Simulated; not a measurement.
# YbP, PBE0: a self-consistent calculation at fixed positions

Program: an electronic-structure code (development build), plane waves with its own PAW datasets. The cell is a known structure type with other elements put in, at an estimated volume. It was generated, and needn't be a real material.

## Input

Lengths are in Å, energies in eV and positions fractional. Keys for the starting density, mixing and convergence are left out.

```yaml
crystal:
  lattice:
    - [0.0, 2.805303, 2.805303]
    - [2.805303, 0.0, 2.805303]
    - [2.805303, 2.805303, 0.0]
  atoms:
    - { symbol: Yb, position: [0.5, 0.5, 0.5] }
    - { symbol: P, position: [0.0, 0.0, 0.0] }
kpoints:
  mp_grid: { grid: [3, 3, 3], shift: [0, 0, 0] }
magnetization:
  spin_polarized: false
scf:
  occupations: { method: fermi_dirac }
hamiltonian:
  pseudopotentials: { kind: paw }
  xc: pbe0
basis:
  ecutwfc: 420
```

## Result

The hybrid ran on the mesh above. Its free energy and density were then corrected to a 6×6×6 mesh, by adding the change that a PBE run showed between the two meshes.

- Free energy: -14549.8397 eV per cell, -7274.9199 eV per atom (its zero depends on the PAW datasets)
- Valence electrons: 29
- k-points at the start of the run: 4
- Spin: not polarised

Electrons near each atom are the smooth valence density's integral over a sphere (radii in Å: Yb 1.40, P 1.39). The spheres may overlap, only waves up to 11 Å⁻¹ are summed, and the values aren't ionic charges.

| Atom | Electrons |
|---|---|
| Yb 1 | 22.12 |
| P 2 | 4.54 |

Long-wave Fourier components of the smooth valence density, as its integral over the cell times exp(-iG·r), in electrons:

| h k l | d, Å | Re | Im |
|---|---|---|---|
| 1 1 1 | 3.239 | -15.1 | 0.00 |
| 0 0 1 | 3.239 | -15.1 | 0.00 |
| 0 1 0 | 3.239 | -15.1 | 0.00 |
| 1 0 0 | 3.239 | -15.1 | 0.00 |
| 0 1 1 | 2.805 | 17.3 | 0.00 |
| 1 0 1 | 2.805 | 17.3 | 0.00 |
| 1 1 0 | 2.805 | 17.3 | 0.00 |
| 1 1 2 | 1.984 | 12.1 | 0.00 |
| 1 2 1 | 1.984 | 12.1 | 0.00 |
| 1 -1 0 | 1.984 | 12.1 | 0.00 |
| 2 1 1 | 1.984 | 12.1 | 0.00 |
| 0 1 -1 | 1.984 | 12.1 | 0.00 |
| 1 0 -1 | 1.984 | 12.1 | 0.00 |
| 0 1 2 | 1.692 | -9.79 | 0.00 |

This state isn't known to be the ground state.
